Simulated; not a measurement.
# Cu2La2Se2O2, PBEsol: a self-consistent calculation at fixed positions

Program: an electronic-structure code (development build), plane waves with its own PAW datasets. The cell matches entry 1532344 of the Crystallography Open Database, at 1.026 times its volume per atom.

## Input

Lengths are in Å, energies in eV and positions fractional. Keys for the starting density, mixing and convergence are left out.

```yaml
crystal:
  lattice:
    - [4.10241, 0.0, 0.0]
    - [0.0, 4.10241, 0.0]
    - [0.0, 0.0, 8.873835]
  atoms:
    - { symbol: Cu, position: [0.25, 0.75, 0.5] }
    - { symbol: Cu, position: [0.75, 0.25, 0.5] }
    - { symbol: La, position: [0.25, 0.25, 0.1398] }
    - { symbol: La, position: [0.75, 0.75, 0.8602] }
    - { symbol: Se, position: [0.25, 0.25, 0.6698] }
    - { symbol: Se, position: [0.75, 0.75, 0.3302] }
    - { symbol: O, position: [0.25, 0.75, 0.0] }
    - { symbol: O, position: [0.75, 0.25, 0.0] }
kpoints:
  mp_grid: { grid: [5, 5, 2], shift: [0.0, 0.0, 0.0] }
magnetization:
  spin_polarized: false
scf:
  occupations: { method: fermi_dirac }
  lower_state_search: "off"
hamiltonian:
  pseudopotentials: { kind: paw }
  xc: pbesol
basis:
  ecutwfc: 420
```

## Result

- Free energy: -37481.2380 eV per cell, -4685.1548 eV per atom (its zero depends on the PAW datasets)
- Energy extrapolated to zero smearing: -37481.2379 eV per cell
- Valence electrons: 104
- k-points at the start of the run: 12
- Spin: not polarised

Electrons near each atom are the smooth valence density's integral over a sphere (radii in Å: Cu 1.40, La 1.40, Se 1.40, O 0.95). The spheres may overlap, only waves up to 11 Å⁻¹ are summed, and the values aren't ionic charges.

| Atom | Electrons |
|---|---|
| Cu 1 | 18.45 |
| Cu 2 | 18.45 |
| La 3 | 8.26 |
| La 4 | 8.26 |
| Se 5 | 15.15 |
| Se 6 | 15.15 |
| O 7 | 5.67 |
| O 8 | 5.67 |

Long-wave Fourier components of the smooth valence density, as its integral over the cell times exp(-iG·r), in electrons:

| h k l | d, Å | Re | Im |
|---|---|---|---|
| 0 0 1 | 8.874 | -27.4 | 0.00 |
| 0 0 2 | 4.437 | 27.5 | 0.00 |
| 0 1 1 | 3.724 | 13.1 | 0.00 |
| 0 1 -1 | 3.724 | -13.1 | 0.00 |
| 1 0 1 | 3.724 | 13.1 | 0.00 |
| 1 0 -1 | 3.724 | -13.1 | 0.00 |
| 0 1 2 | 3.012 | -26.4 | 0.00 |
| 0 1 -2 | 3.012 | 26.4 | 0.00 |
| 1 0 2 | 3.012 | -26.4 | 0.00 |
| 1 0 -2 | 3.012 | 26.4 | 0.00 |
| 0 0 3 | 2.958 | -5.32 | 0.00 |
| 1 1 0 | 2.901 | 8.69 | 0.00 |
| 1 -1 0 | 2.901 | -8.69 | 0.00 |
| 1 1 1 | 2.757 | -14.0 | 0.00 |

This state isn't known to be the ground state.
